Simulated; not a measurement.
# BaBr2CoO5, PBE: a self-consistent calculation at fixed positions

Program: an electronic-structure code (development build), plane waves with its own PAW datasets. The cell is a known structure type with other elements put in, at an estimated volume. It was generated, and needn't be a real material.

## Input

Lengths are in Å, energies in eV and positions fractional. Keys for the starting density, mixing and convergence are left out.

```yaml
crystal:
  lattice:
    - [0.0, 5.905201, 0.0]
    - [3.824427, 0.0, 0.0]
    - [1.912214, 2.9526, -5.863443]
  atoms:
    - { symbol: Ba, position: [0.0, 0.0, 0.0] }
    - { symbol: Br, position: [0.7036, 0.2036, 0.5928] }
    - { symbol: Br, position: [0.2964, 0.7964, 0.4072] }
    - { symbol: Co, position: [0.5, 0.5, 0.0] }
    - { symbol: O, position: [0.5, 0.0, 0.0] }
    - { symbol: O, position: [0.109, 0.351, 0.298] }
    - { symbol: O, position: [0.593, 0.351, 0.298] }
    - { symbol: O, position: [0.891, 0.649, 0.702] }
    - { symbol: O, position: [0.407, 0.649, 0.702] }
kpoints:
  mp_grid: { grid: [4, 5, 3], shift: [0.0, 0.5, 0.5] }
magnetization:
  spin_polarized: false
scf:
  occupations: { method: fermi_dirac }
  lower_state_search: "off"
hamiltonian:
  pseudopotentials: { kind: paw }
  xc: pbe
basis:
  ecutwfc: 420
```

## Result

- Free energy: -19468.0235 eV per cell, -2163.1137 eV per atom (its zero depends on the PAW datasets)
- Energy extrapolated to zero smearing: -19467.8910 eV per cell
- Valence electrons: 71
- k-points at the start of the run: 31
- Spin: not polarised

Electrons near each atom are the smooth valence density's integral over a sphere (radii in Å: Ba 1.40, Br 1.40, Co 1.39, O 0.95). The spheres may overlap, only waves up to 11 Å⁻¹ are summed, and the values aren't ionic charges.

| Atom | Electrons |
|---|---|
| Ba 1 | 7.32 |
| Br 2 | 5.78 |
| Br 3 | 5.78 |
| Co 4 | 16.72 |
| O 5 | 5.58 |
| O 6 | 5.40 |
| O 7 | 5.40 |
| O 8 | 5.40 |
| O 9 | 5.40 |

Long-wave Fourier components of the smooth valence density, as its integral over the cell times exp(-iG·r), in electrons:

| h k l | d, Å | Re | Im |
|---|---|---|---|
| 0 0 1 | 5.863 | 12.5 | 0.00 |
| 1 0 0 | 5.274 | -17.5 | 0.00 |
| 1 0 1 | 5.274 | -17.5 | 0.00 |
| 0 1 0 | 3.636 | -13.6 | 0.00 |
| 0 1 1 | 3.636 | -13.6 | 0.00 |
| 1 0 2 | 3.260 | -8.02 | 0.00 |
| 1 0 -1 | 3.260 | -8.02 | 0.00 |
| 1 1 1 | 3.210 | 6.98 | 0.00 |
| 1 -1 0 | 3.210 | 6.98 | 0.00 |
| 2 0 1 | 2.953 | 7.77 | 0.00 |
| 0 0 2 | 2.932 | 7.69 | 0.00 |
| 1 -1 -1 | 2.816 | 14.5 | 0.00 |
| 1 1 0 | 2.816 | 14.5 | 0.00 |
| 1 1 2 | 2.816 | 14.5 | 0.00 |

This state isn't known to be the ground state.
